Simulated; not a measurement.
# O8Tb2V2, PBE: a self-consistent calculation at fixed positions

Program: an electronic-structure code (development build), plane waves with its own PAW datasets. The cell matches entry 1527823 of the Crystallography Open Database, at 1.014 times its volume per atom.

## Input

Lengths are in Å, energies in eV and positions fractional. Keys for the starting density, mixing and convergence are left out.

```yaml
crystal:
  lattice:
    - [-3.590958, 3.590958, 3.169083]
    - [3.590958, -3.590958, 3.169083]
    - [3.590958, 3.590958, -3.169083]
  atoms:
    - { symbol: O, position: [0.54, 0.35, 0.19] }
    - { symbol: O, position: [0.1, 0.41, 0.31] }
    - { symbol: O, position: [0.16, 0.35, 0.81] }
    - { symbol: O, position: [0.1, 0.79, 0.69] }
    - { symbol: O, position: [0.21, 0.9, 0.31] }
    - { symbol: O, position: [0.65, 0.46, 0.81] }
    - { symbol: O, position: [0.59, 0.9, 0.69] }
    - { symbol: O, position: [0.65, 0.84, 0.19] }
    - { symbol: Tb, position: [0.0, 0.0, 0.0] }
    - { symbol: Tb, position: [0.75, 0.25, 0.5] }
    - { symbol: V, position: [0.5, 0.5, 0.0] }
    - { symbol: V, position: [0.25, 0.75, 0.5] }
kpoints:
  mp_grid: { grid: [4, 4, 4], shift: [0.5, 0.5, 0.5] }
magnetization:
  spin_polarized: false
scf:
  occupations: { method: fermi_dirac }
  lower_state_search: "off"
hamiltonian:
  pseudopotentials: { kind: paw }
  xc: pbe
basis:
  ecutwfc: 420
```

## Result

- Free energy: -30255.1279 eV per cell, -2521.2607 eV per atom (its zero depends on the PAW datasets)
- Energy extrapolated to zero smearing: -30254.2518 eV per cell
- Valence electrons: 112
- k-points at the start of the run: 11
- Spin: not polarised

Electrons near each atom are the smooth valence density's integral over a sphere (radii in Å: O 0.95, Tb 1.40, V 1.40). The spheres may overlap, only waves up to 11 Å⁻¹ are summed, and the values aren't ionic charges.

| Atom | Electrons |
|---|---|
| O 1 | 5.76 |
| O 2 | 5.76 |
| O 3 | 5.76 |
| O 4 | 5.76 |
| O 5 | 5.76 |
| O 6 | 5.76 |
| O 7 | 5.76 |
| O 8 | 5.76 |
| Tb 9 | 16.76 |
| Tb 10 | 16.76 |
| V 11 | 15.58 |
| V 12 | 15.58 |

Long-wave Fourier components of the smooth valence density, as its integral over the cell times exp(-iG·r), in electrons:

| h k l | d, Å | Re | Im |
|---|---|---|---|
| 0 1 0 | 4.752 | 1.35 | -1.35 |
| 0 1 -1 | 4.752 | 1.35 | 1.35 |
| 1 0 0 | 4.752 | 1.35 | 1.35 |
| 1 0 -1 | 4.752 | 1.35 | -1.35 |
| 1 -1 1 | 3.591 | 49.6 | 0.00 |
| 1 -1 -1 | 3.591 | 49.6 | 0.00 |
| 0 1 1 | 2.865 | -2.65 | -2.65 |
| 0 1 -2 | 2.865 | -2.65 | 2.65 |
| 1 0 1 | 2.865 | -2.65 | 2.65 |
| 1 0 -2 | 2.865 | -2.65 | -2.65 |
| 1 -2 0 | 2.865 | -2.65 | 2.65 |
| 1 -2 1 | 2.865 | -2.65 | -2.65 |
| 2 -1 0 | 2.865 | -2.65 | 2.65 |
| 2 -1 -1 | 2.865 | -2.65 | -2.65 |

This state isn't known to be the ground state.
